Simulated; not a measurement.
# LiRhF6, r2SCAN: a self-consistent calculation at fixed positions

Program: an electronic-structure code (development build), plane waves with its own PAW datasets. The cell is a known structure type with other elements put in, at an estimated volume. It was generated, and needn't be a real material.

## Input

Lengths are in Å, energies in eV and positions fractional. Keys for the starting density, mixing and convergence are left out.

```yaml
crystal:
  lattice:
    - [2.505415, 4.339506, 0.0]
    - [-2.505415, 4.339506, 0.0]
    - [-2.505415, 1.446499, 4.496548]
  atoms:
    - { symbol: Li, position: [0.5, 0.0, 0.5] }
    - { symbol: Rh, position: [0.0, 0.0, 0.0] }
    - { symbol: F, position: [0.238, 0.1248, 0.7609] }
    - { symbol: F, position: [0.6372, 0.4771, 0.7609] }
    - { symbol: F, position: [0.8857, 0.8763, 0.7609] }
    - { symbol: F, position: [0.762, 0.8752, 0.2391] }
    - { symbol: F, position: [0.3628, 0.5229, 0.2391] }
    - { symbol: F, position: [0.1143, 0.1237, 0.2391] }
kpoints:
  mp_grid: { grid: [4, 5, 4], shift: [0.5, 0.0, 0.5] }
magnetization:
  spin_polarized: false
scf:
  occupations: { method: fermi_dirac }
  lower_state_search: "off"
hamiltonian:
  pseudopotentials: { kind: paw }
  xc: r2scan
basis:
  ecutwfc: 500
```

## Result

- Free energy: -11477.3060 eV per cell, -1434.6633 eV per atom (its zero depends on the PAW datasets)
- Energy extrapolated to zero smearing: -11477.1492 eV per cell
- Valence electrons: 62
- k-points at the start of the run: 40
- Spin: not polarised

Electrons near each atom are the smooth valence density's integral over a sphere (radii in Å: Li 1.40, Rh 1.40, F 0.96). The spheres may overlap, only waves up to 11 Å⁻¹ are summed, and the values aren't ionic charges.

| Atom | Electrons |
|---|---|
| Li 1 | 3.37 |
| Rh 2 | 17.49 |
| F 3 | 6.72 |
| F 4 | 6.72 |
| F 5 | 6.72 |
| F 6 | 6.72 |
| F 7 | 6.72 |
| F 8 | 6.72 |

Long-wave Fourier components of the smooth valence density, as its integral over the cell times exp(-iG·r), in electrons:

| h k l | d, Å | Re | Im |
|---|---|---|---|
| 0 0 1 | 4.497 | 13.5 | 0.00 |
| 0 1 1 | 4.131 | 12.7 | 0.00 |
| 1 0 0 | 4.131 | 12.7 | 0.00 |
| 1 1 0 | 4.131 | 12.7 | 0.00 |
| 1 0 -1 | 3.649 | 18.8 | 0.00 |
| 1 1 1 | 3.649 | 18.8 | 0.00 |
| 0 1 0 | 3.649 | 18.8 | 0.00 |
| 0 1 2 | 2.663 | 6.87 | 0.00 |
| 1 0 1 | 2.663 | 6.87 | 0.00 |
| 1 1 -1 | 2.663 | 6.87 | 0.00 |
| 1 2 1 | 2.505 | -3.10 | 0.00 |
| 1 -1 -1 | 2.505 | -3.10 | 0.00 |
| 2 1 0 | 2.505 | -3.10 | 0.00 |
| 0 1 -1 | 2.291 | 5.26 | 0.00 |

This state isn't known to be the ground state.
